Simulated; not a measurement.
# Cs4Si2Sn4, a composed functional: a self-consistent calculation at fixed positions

Program: an electronic-structure code (development build), plane waves with its own PAW datasets. The cell is a known structure type with other elements put in, then strained and with its atoms displaced. It was generated, and needn't be a real material.

## Input

Lengths are in Å, energies in eV and positions fractional. Keys for the starting density, mixing and convergence are left out.

```yaml
crystal:
  lattice:
    - [0.126222, -0.164384, 6.480472]
    - [8.037838, -4.114822, 3.478967]
    - [7.825937, 3.951579, -3.19536]
  atoms:
    - { symbol: Cs, position: [0.342093, 0.999961, 0.694748] }
    - { symbol: Cs, position: [0.658249, 0.984938, 0.303955] }
    - { symbol: Cs, position: [0.139265, 0.691566, 0.975264] }
    - { symbol: Cs, position: [0.804696, 0.327061, 0.979606] }
    - { symbol: Si, position: [0.266806, 0.488129, 0.513008] }
    - { symbol: Si, position: [0.736573, 0.486155, 0.506073] }
    - { symbol: Sn, position: [0.415912, 0.717532, 0.484167] }
    - { symbol: Sn, position: [0.634596, 0.265567, 0.550271] }
    - { symbol: Sn, position: [0.159853, 0.468196, 0.75822] }
    - { symbol: Sn, position: [0.894618, 0.535192, 0.304553] }
kpoints:
  mp_grid: { grid: [4, 3, 3], shift: [0.0, 0.5, 0.5] }
magnetization:
  spin_polarized: false
scf:
  occupations: { method: gaussian, width: 0.0547 }
  lower_state_search: "off"
hamiltonian:
  pseudopotentials: { kind: paw }
  xc: { exchange: r2scan, correlation: pbesol }
basis:
  ecutwfc: 500
```

## Result

- Free energy: -48255.6862 eV per cell, -4825.5686 eV per atom (its zero depends on the PAW datasets)
- Energy extrapolated to zero smearing: -48255.6840 eV per cell
- Valence electrons: 100
- k-points at the start of the run: 19
- Spin: not polarised

Electrons near each atom are the smooth valence density's integral over a sphere (radii in Å: Cs 1.40, Si 1.40, Sn 1.40). The spheres may overlap, only waves up to 11 Å⁻¹ are summed, and the values aren't ionic charges.

| Atom | Electrons |
|---|---|
| Cs 1 | 6.70 |
| Cs 2 | 6.70 |
| Cs 3 | 6.70 |
| Cs 4 | 6.71 |
| Si 5 | 3.80 |
| Si 6 | 3.77 |
| Sn 7 | 12.44 |
| Sn 8 | 12.54 |
| Sn 9 | 12.29 |
| Sn 10 | 12.54 |

Long-wave Fourier components of the smooth valence density, as its integral over the cell times exp(-iG·r), in electrons:

| h k l | d, Å | Re | Im |
|---|---|---|---|
| 0 1 1 | 7.926 | 13.9 | -2.93 |
| 0 1 0 | 7.122 | -26.5 | 0.51 |
| 0 0 1 | 7.011 | -25.2 | 5.72 |
| 1 1 0 | 6.069 | -0.93 | 2.31 |
| 1 0 -1 | 5.916 | 0.28 | -1.38 |
| 1 1 -1 | 5.130 | 2.31 | -0.37 |
| 1 0 0 | 4.888 | -3.36 | 1.22 |
| 0 2 1 | 4.432 | -6.15 | 1.48 |
| 1 2 0 | 4.391 | 14.1 | -5.59 |
| 0 1 2 | 4.352 | -10.9 | -6.70 |
| 1 0 -2 | 4.227 | -15.2 | -3.80 |
| 1 1 1 | 4.189 | -12.4 | 9.22 |
| 1 2 1 | 4.168 | -2.01 | -1.82 |
| 1 -1 -1 | 4.132 | 9.95 | -0.58 |

This state isn't known to be the ground state.
